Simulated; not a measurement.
# Au7PdTl16, a composed functional: a self-consistent calculation at fixed positions

Program: an electronic-structure code (development build), plane waves with its own PAW datasets. The cell is a crystal's, with a point defect. It was generated, and needn't be a real material.

## Input

Lengths are in Å, energies in eV and positions fractional. Keys for the starting density, mixing and convergence are left out.

```yaml
crystal:
  lattice:
    - [3.302809, 3.343268, 8.48256]
    - [7.317573, -7.405107, 5.657899]
    - [3.530925, 3.460634, -2.976818]
  atoms:
    - { symbol: Au, position: [0.121663, 0.988587, 0.865601] }
    - { symbol: Au, position: [0.129831, 0.496612, 0.930626] }
    - { symbol: Au, position: [0.60921, 0.011446, 0.388419] }
    - { symbol: Au, position: [0.616018, 0.497387, 0.367569] }
    - { symbol: Au, position: [0.34112, 0.993259, 0.601698] }
    - { symbol: Au, position: [0.34419, 0.511789, 0.622383] }
    - { symbol: Au, position: [0.874035, 0.00396, 0.158262] }
    - { symbol: Pd, position: [0.877415, 0.493698, 0.118558] }
    - { symbol: Tl, position: [0.305167, 0.263158, 0.488023] }
    - { symbol: Tl, position: [0.311954, 0.767866, 0.491542] }
    - { symbol: Tl, position: [0.821848, 0.250216, 0.001783] }
    - { symbol: Tl, position: [0.838639, 0.740636, 0.973192] }
    - { symbol: Tl, position: [0.080623, 0.073864, 0.412684] }
    - { symbol: Tl, position: [0.101767, 0.576783, 0.397195] }
    - { symbol: Tl, position: [0.602024, 0.093418, 0.930609] }
    - { symbol: Tl, position: [0.611122, 0.566801, 0.928907] }
    - { symbol: Tl, position: [0.171943, 0.241972, 0.996625] }
    - { symbol: Tl, position: [0.154171, 0.755636, 0.023115] }
    - { symbol: Tl, position: [0.676335, 0.240634, 0.544231] }
    - { symbol: Tl, position: [0.669285, 0.728965, 0.500521] }
    - { symbol: Tl, position: [0.389188, 0.42161, 0.103046] }
    - { symbol: Tl, position: [0.434218, 0.911786, 0.081645] }
    - { symbol: Tl, position: [0.922166, 0.405358, 0.576488] }
    - { symbol: Tl, position: [0.90692, 0.912559, 0.590118] }
kpoints:
  mp_grid: { grid: [2, 2, 3], shift: [0.0, 0.0, 0.5] }
magnetization:
  spin_polarized: false
scf:
  occupations: { method: cold, width: 0.0255 }
  lower_state_search: "off"
hamiltonian:
  pseudopotentials: { kind: paw }
  xc: { exchange: r2scan, correlation: pbe }
basis:
  ecutwfc: 500
```

## Result

- Free energy: -282424.0729 eV per cell, -11767.6697 eV per atom (its zero depends on the PAW datasets)
- Energy extrapolated to zero smearing: -282424.0721 eV per cell
- Valence electrons: 359
- k-points at the start of the run: 8
- Spin: not polarised

Electrons near each atom are the smooth valence density's integral over a sphere (radii in Å: Au 1.40, Pd 1.40, Tl 1.40). The spheres may overlap, only waves up to 11 Å⁻¹ are summed, and the values aren't ionic charges.

| Atom | Electrons |
|---|---|
| Au 1 | 17.91 |
| Au 2 | 18.03 |
| Au 3 | 17.84 |
| Au 4 | 17.84 |
| Au 5 | 17.95 |
| Au 6 | 17.90 |
| Au 7 | 17.93 |
| Pd 8 | 17.30 |
| Tl 9 | 11.26 |
| Tl 10 | 11.32 |
| Tl 11 | 11.27 |
| Tl 12 | 11.25 |
| Tl 13 | 11.38 |
| Tl 14 | 11.44 |
| Tl 15 | 11.28 |
| Tl 16 | 11.29 |
| Tl 17 | 11.27 |
| Tl 18 | 11.29 |
| Tl 19 | 11.27 |
| Tl 20 | 11.25 |
| Tl 21 | 11.39 |
| Tl 22 | 11.27 |
| Tl 23 | 11.26 |
| Tl 24 | 11.30 |

Long-wave Fourier components of the smooth valence density, as its integral over the cell times exp(-iG·r), in electrons:

| h k l | d, Å | Re | Im |
|---|---|---|---|
| 0 1 0 | 10.448 | -0.36 | -1.25 |
| 1 0 0 | 8.810 | 9.00 | -6.44 |
| 1 1 0 | 8.773 | 5.27 | 2.36 |
| 1 -1 0 | 5.671 | -3.25 | 1.13 |
| 1 2 0 | 5.641 | 10.8 | -2.01 |
| 0 0 1 | 5.583 | -1.07 | -8.70 |
| 0 1 -1 | 5.535 | -8.82 | -5.50 |
| 0 2 0 | 5.224 | 87.5 | 1.88 |
| 1 1 -1 | 5.036 | -9.04 | 2.08 |
| 1 0 1 | 4.879 | 73.0 | 8.53 |
| 2 1 0 | 4.846 | 6.03 | 4.50 |
| 1 0 -1 | 4.568 | 8.35 | 3.24 |
| 1 2 -1 | 4.505 | -1.31 | -1.61 |
| 0 1 1 | 4.479 | -9.55 | 3.27 |

This state isn't known to be the ground state.
